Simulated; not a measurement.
# Ge6Yb10, PBE: a self-consistent calculation at fixed positions

Program: an electronic-structure code (development build), plane waves with its own PAW datasets. The cell matches entry 1533952 of the Crystallography Open Database, at 1.003 times its volume per atom.

## Input

Lengths are in Å, energies in eV and positions fractional. Keys for the starting density, mixing and convergence are left out.

```yaml
crystal:
  lattice:
    - [4.210145, 7.292183, 0.0]
    - [-4.210145, 7.292183, 0.0]
    - [0.0, 0.0, 6.47961]
  atoms:
    - { symbol: Ge, position: [0.6073, 0.3927, 0.25] }
    - { symbol: Ge, position: [0.6073, 0.0, 0.75] }
    - { symbol: Ge, position: [0.0, 0.6073, 0.25] }
    - { symbol: Ge, position: [0.3927, 0.6073, 0.75] }
    - { symbol: Ge, position: [0.3927, 0.0, 0.25] }
    - { symbol: Ge, position: [0.0, 0.3927, 0.75] }
    - { symbol: Yb, position: [0.3333, 0.3334, 0.0] }
    - { symbol: Yb, position: [0.6666, 0.6667, 0.5] }
    - { symbol: Yb, position: [0.6667, 0.6666, 0.0] }
    - { symbol: Yb, position: [0.3334, 0.3333, 0.5] }
    - { symbol: Yb, position: [0.252, 0.748, 0.25] }
    - { symbol: Yb, position: [0.252, 0.0, 0.75] }
    - { symbol: Yb, position: [0.0, 0.252, 0.25] }
    - { symbol: Yb, position: [0.748, 0.252, 0.75] }
    - { symbol: Yb, position: [0.748, 0.0, 0.25] }
    - { symbol: Yb, position: [0.0, 0.748, 0.75] }
kpoints:
  mp_grid: { grid: [3, 3, 3], shift: [0.0, 0.0, 0.0] }
magnetization:
  spin_polarized: false
scf:
  occupations: { method: fermi_dirac }
  lower_state_search: "off"
hamiltonian:
  pseudopotentials: { kind: paw }
  xc: pbe
basis:
  ecutwfc: 420
```

## Result

- Free energy: -163730.4204 eV per cell, -10233.1513 eV per atom (its zero depends on the PAW datasets)
- Energy extrapolated to zero smearing: -163729.7550 eV per cell
- Valence electrons: 324
- k-points at the start of the run: 10
- Spin: not polarised

Electrons near each atom are the smooth valence density's integral over a sphere (radii in Å: Ge 1.40, Yb 1.40). The spheres may overlap, only waves up to 11 Å⁻¹ are summed, and the values aren't ionic charges.

| Atom | Electrons |
|---|---|
| Ge 1 | 13.00 |
| Ge 2 | 13.00 |
| Ge 3 | 13.00 |
| Ge 4 | 13.00 |
| Ge 5 | 13.00 |
| Ge 6 | 13.00 |
| Yb 7 | 22.10 |
| Yb 8 | 22.10 |
| Yb 9 | 22.10 |
| Yb 10 | 22.10 |
| Yb 11 | 21.98 |
| Yb 12 | 21.98 |
| Yb 13 | 21.98 |
| Yb 14 | 21.98 |
| Yb 15 | 21.98 |
| Yb 16 | 21.98 |

Long-wave Fourier components of the smooth valence density, as its integral over the cell times exp(-iG·r), in electrons:

| h k l | d, Å | Re | Im |
|---|---|---|---|
| 0 1 0 | 7.292 | -15.9 | 0.00 |
| 1 0 0 | 7.292 | -15.9 | 0.00 |
| 1 1 0 | 7.292 | -15.9 | 0.00 |
| 0 1 1 | 4.844 | -0.02 | 0.00 |
| 0 1 -1 | 4.844 | -0.02 | 0.00 |
| 1 0 1 | 4.844 | 0.02 | 0.00 |
| 1 0 -1 | 4.844 | 0.02 | 0.00 |
| 1 -1 0 | 4.210 | 6.83 | 0.00 |
| 1 2 0 | 4.210 | 6.83 | 0.00 |
| 2 1 0 | 4.210 | 6.83 | 0.00 |
| 0 2 0 | 3.646 | -41.8 | 0.00 |
| 2 0 0 | 3.646 | -41.8 | 0.00 |
| 2 2 0 | 3.646 | -41.8 | 0.00 |
| 1 -1 1 | 3.530 | 25.2 | 0.00 |

This state isn't known to be the ground state.
